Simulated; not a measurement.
# Lu8I8O8, a composed functional: a self-consistent calculation at fixed positions

Program: an electronic-structure code (development build), plane waves with its own PAW datasets. The cell is disordered. It was generated, and needn't be a real material.

## Input

Lengths are in Å, energies in eV and positions fractional. Keys for the starting density, mixing and convergence are left out.

```yaml
crystal:
  lattice:
    - [6.59701, -0.843379, 0.166728]
    - [0.071285, 10.614893, -0.369845]
    - [-0.772905, -2.167815, 9.009386]
  atoms:
    - { symbol: Lu, position: [0.37114, 0.689162, 0.720503] }
    - { symbol: Lu, position: [0.91173, 0.964396, 0.002555] }
    - { symbol: Lu, position: [0.047168, 0.303195, 0.157485] }
    - { symbol: Lu, position: [0.507845, 0.217122, 0.355048] }
    - { symbol: Lu, position: [0.974155, 0.422128, 0.542686] }
    - { symbol: Lu, position: [0.365537, 0.452664, 0.932949] }
    - { symbol: Lu, position: [0.205848, 0.101151, 0.744232] }
    - { symbol: Lu, position: [0.402541, 0.893546, 0.096356] }
    - { symbol: I, position: [0.864279, 0.69777, 0.739202] }
    - { symbol: I, position: [0.855627, 0.474871, 0.891661] }
    - { symbol: I, position: [0.127895, 0.621862, 0.215044] }
    - { symbol: I, position: [0.671413, 0.593407, 0.407368] }
    - { symbol: I, position: [0.186129, 0.899775, 0.40578] }
    - { symbol: I, position: [0.782328, 0.772753, 0.218796] }
    - { symbol: I, position: [0.585548, 0.193803, 0.000765] }
    - { symbol: I, position: [0.912835, 0.101682, 0.449397] }
    - { symbol: O, position: [0.338566, 0.342534, 0.622237] }
    - { symbol: O, position: [0.558876, 0.962444, 0.4001] }
    - { symbol: O, position: [0.375095, 0.718874, 0.43187] }
    - { symbol: O, position: [0.385111, 0.461387, 0.487206] }
    - { symbol: O, position: [0.068661, 0.731468, 0.531961] }
    - { symbol: O, position: [0.701894, 0.485649, 0.136337] }
    - { symbol: O, position: [0.661498, 0.669058, 0.951673] }
    - { symbol: O, position: [0.877076, 0.234888, 0.849369] }
kpoints:
  mp_grid: { grid: [3, 2, 2], shift: [0.0, 0.5, 0.0] }
magnetization:
  spin_polarized: false
scf:
  occupations: { method: gaussian, width: 0.0468 }
  lower_state_search: "off"
hamiltonian:
  pseudopotentials: { kind: paw }
  xc: { exchange: { pbe: 0.21, b88: 0.79 }, correlation: pbesol }
basis:
  ecutwfc: 420
```

## Result

- Free energy: -183050.9215 eV per cell, -7627.1217 eV per atom (its zero depends on the PAW datasets)
- Energy extrapolated to zero smearing: -183050.9089 eV per cell
- Valence electrons: 384
- k-points at the start of the run: 6
- Spin: not polarised

Electrons near each atom are the smooth valence density's integral over a sphere (radii in Å: Lu 1.40, I 1.40, O 0.95). The spheres may overlap, only waves up to 11 Å⁻¹ are summed, and the values aren't ionic charges.

| Atom | Electrons |
|---|---|
| Lu 1 | 22.57 |
| Lu 2 | 22.67 |
| Lu 3 | 22.63 |
| Lu 4 | 22.56 |
| Lu 5 | 22.63 |
| Lu 6 | 22.59 |
| Lu 7 | 22.56 |
| Lu 8 | 22.64 |
| I 9 | 15.06 |
| I 10 | 15.02 |
| I 11 | 15.09 |
| I 12 | 14.95 |
| I 13 | 15.01 |
| I 14 | 15.08 |
| I 15 | 15.04 |
| I 16 | 15.08 |
| O 17 | 5.37 |
| O 18 | 5.39 |
| O 19 | 5.40 |
| O 20 | 5.37 |
| O 21 | 5.41 |
| O 22 | 5.42 |
| O 23 | 5.45 |
| O 24 | 5.41 |

Long-wave Fourier components of the smooth valence density, as its integral over the cell times exp(-iG·r), in electrons:

| h k l | d, Å | Re | Im |
|---|---|---|---|
| 0 1 0 | 10.144 | -20.0 | 2.81 |
| 0 0 1 | 8.942 | 14.3 | -16.4 |
| 0 1 -1 | 7.855 | 12.4 | 18.6 |
| 1 0 0 | 6.591 | 16.8 | -14.6 |
| 0 1 1 | 5.951 | 7.68 | -25.7 |
| 1 -1 0 | 5.898 | 2.17 | -0.03 |
| 1 0 -1 | 5.474 | -29.9 | 5.43 |
| 1 1 0 | 5.218 | -2.94 | -21.1 |
| 1 -1 1 | 5.171 | 12.6 | 41.7 |
| 1 0 1 | 5.151 | 12.0 | 20.2 |
| 0 2 0 | 5.072 | -4.86 | -4.69 |
| 0 2 -1 | 5.041 | -14.3 | 13.6 |
| 1 1 -1 | 4.935 | -19.1 | -0.72 |
| 1 -1 -1 | 4.708 | 17.5 | -9.31 |

This state isn't known to be the ground state.
